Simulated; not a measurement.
# Eu2K2Se2, PBE: a self-consistent calculation at fixed positions

Program: an electronic-structure code (development build), plane waves with its own PAW datasets. The cell is a known structure type with other elements put in, at an estimated volume. It was generated, and needn't be a real material.

## Input

Lengths are in Å, energies in eV and positions fractional. Keys for the starting density, mixing and convergence are left out.

```yaml
crystal:
  lattice:
    - [4.889425, 0.0, 0.0]
    - [0.0, 4.889425, 0.0]
    - [0.0, 0.0, 7.838018]
  atoms:
    - { symbol: Eu, position: [0.75, 0.25, 0.0] }
    - { symbol: Eu, position: [0.25, 0.75, 0.0] }
    - { symbol: K, position: [0.25, 0.25, 0.6453] }
    - { symbol: K, position: [0.75, 0.75, 0.3547] }
    - { symbol: Se, position: [0.25, 0.25, 0.1996] }
    - { symbol: Se, position: [0.75, 0.75, 0.8004] }
kpoints:
  mp_grid: { grid: [4, 4, 3], shift: [0.0, 0.0, 0.0] }
magnetization:
  spin_polarized: false
scf:
  occupations: { method: fermi_dirac }
  lower_state_search: "off"
hamiltonian:
  pseudopotentials: { kind: paw }
  xc: pbe
basis:
  ecutwfc: 420
```

## Result

- Free energy: -31538.9409 eV per cell, -5256.4901 eV per atom (its zero depends on the PAW datasets)
- Energy extrapolated to zero smearing: -31538.1220 eV per cell
- Valence electrons: 84
- k-points at the start of the run: 12
- Spin: not polarised

Electrons near each atom are the smooth valence density's integral over a sphere (radii in Å: Eu 1.40, K 1.40, Se 1.40). The spheres may overlap, only waves up to 11 Å⁻¹ are summed, and the values aren't ionic charges.

| Atom | Electrons |
|---|---|
| Eu 1 | 14.90 |
| Eu 2 | 14.90 |
| K 3 | 7.87 |
| K 4 | 7.87 |
| Se 5 | 15.11 |
| Se 6 | 15.11 |

Long-wave Fourier components of the smooth valence density, as its integral over the cell times exp(-iG·r), in electrons:

| h k l | d, Å | Re | Im |
|---|---|---|---|
| 0 0 1 | 7.838 | 30.4 | 0.00 |
| 0 1 1 | 4.148 | -14.6 | 0.00 |
| 0 1 -1 | 4.148 | 14.6 | 0.00 |
| 1 0 1 | 4.148 | -14.6 | 0.00 |
| 1 0 -1 | 4.148 | 14.6 | 0.00 |
| 0 0 2 | 3.919 | 0.19 | 0.00 |
| 1 1 0 | 3.457 | -13.6 | 0.00 |
| 1 -1 0 | 3.457 | 13.6 | 0.00 |
| 1 1 1 | 3.163 | 19.6 | 0.00 |
| 1 1 -1 | 3.163 | 19.6 | 0.00 |
| 1 -1 1 | 3.163 | -19.6 | 0.00 |
| 1 -1 -1 | 3.163 | -19.6 | 0.00 |
| 0 1 2 | 3.058 | -22.9 | 0.00 |
| 0 1 -2 | 3.058 | 22.9 | 0.00 |

This state isn't known to be the ground state.
